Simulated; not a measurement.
# Tl2, BLYP: a self-consistent calculation at fixed positions

Program: an electronic-structure code (development build), plane waves with its own PAW datasets. The cell is a known structure type with other elements put in, then strained and with its atoms displaced. It was generated, and needn't be a real material.

## Input

Lengths are in Å, energies in eV and positions fractional. Keys for the starting density, mixing and convergence are left out.

```yaml
crystal:
  lattice:
    - [3.854461, 0.020466, 0.01903]
    - [0.020466, 3.837044, -0.031312]
    - [0.01903, -0.031312, 3.813547]
  atoms:
    - { symbol: Tl, position: [0.012578, 0.020596, 0.921499] }
    - { symbol: Tl, position: [0.50428, 0.53211, 0.514562] }
kpoints:
  mp_grid: { grid: [5, 5, 5], shift: [0.0, 0.5, 0.5] }
magnetization:
  spin_polarized: false
scf:
  occupations: { method: methfessel_paxton, width: 0.0125 }
  lower_state_search: "off"
hamiltonian:
  pseudopotentials: { kind: paw }
  xc: blyp
basis:
  ecutwfc: 420
```

## Result

- Free energy: -22943.6961 eV per cell, -11471.8480 eV per atom (its zero depends on the PAW datasets)
- Energy extrapolated to zero smearing: -22943.6961 eV per cell
- Valence electrons: 26
- k-points at the start of the run: 63
- Spin: not polarised

Electrons near each atom are the smooth valence density's integral over a sphere (radii in Å: Tl 1.40). The spheres may overlap, only waves up to 11 Å⁻¹ are summed, and the values aren't ionic charges.

| Atom | Electrons |
|---|---|
| Tl 1 | 11.31 |
| Tl 2 | 11.31 |

Long-wave Fourier components of the smooth valence density, as its integral over the cell times exp(-iG·r), in electrons:

| h k l | d, Å | Re | Im |
|---|---|---|---|
| 1 0 0 | 3.854 | -0.02 | -0.45 |
| 0 1 0 | 3.837 | 0.10 | 0.61 |
| 0 0 1 | 3.813 | -0.98 | 4.82 |
| 1 1 0 | 2.734 | 12.1 | -2.69 |
| 0 1 -1 | 2.727 | 11.2 | -4.28 |
| 1 0 1 | 2.724 | 11.8 | 1.75 |
| 1 -1 0 | 2.704 | 12.1 | 1.37 |
| 1 0 -1 | 2.697 | 11.2 | -2.91 |
| 0 1 1 | 2.683 | 11.4 | 0.40 |
| 1 1 -1 | 2.227 | -1.04 | -2.34 |
| 1 -1 1 | 2.226 | -0.65 | 1.99 |
| 1 1 1 | 2.217 | 0.05 | 2.72 |
| 1 -1 -1 | 2.187 | -0.27 | -3.09 |
| 2 0 0 | 1.927 | 6.97 | -0.74 |

This state isn't known to be the ground state.
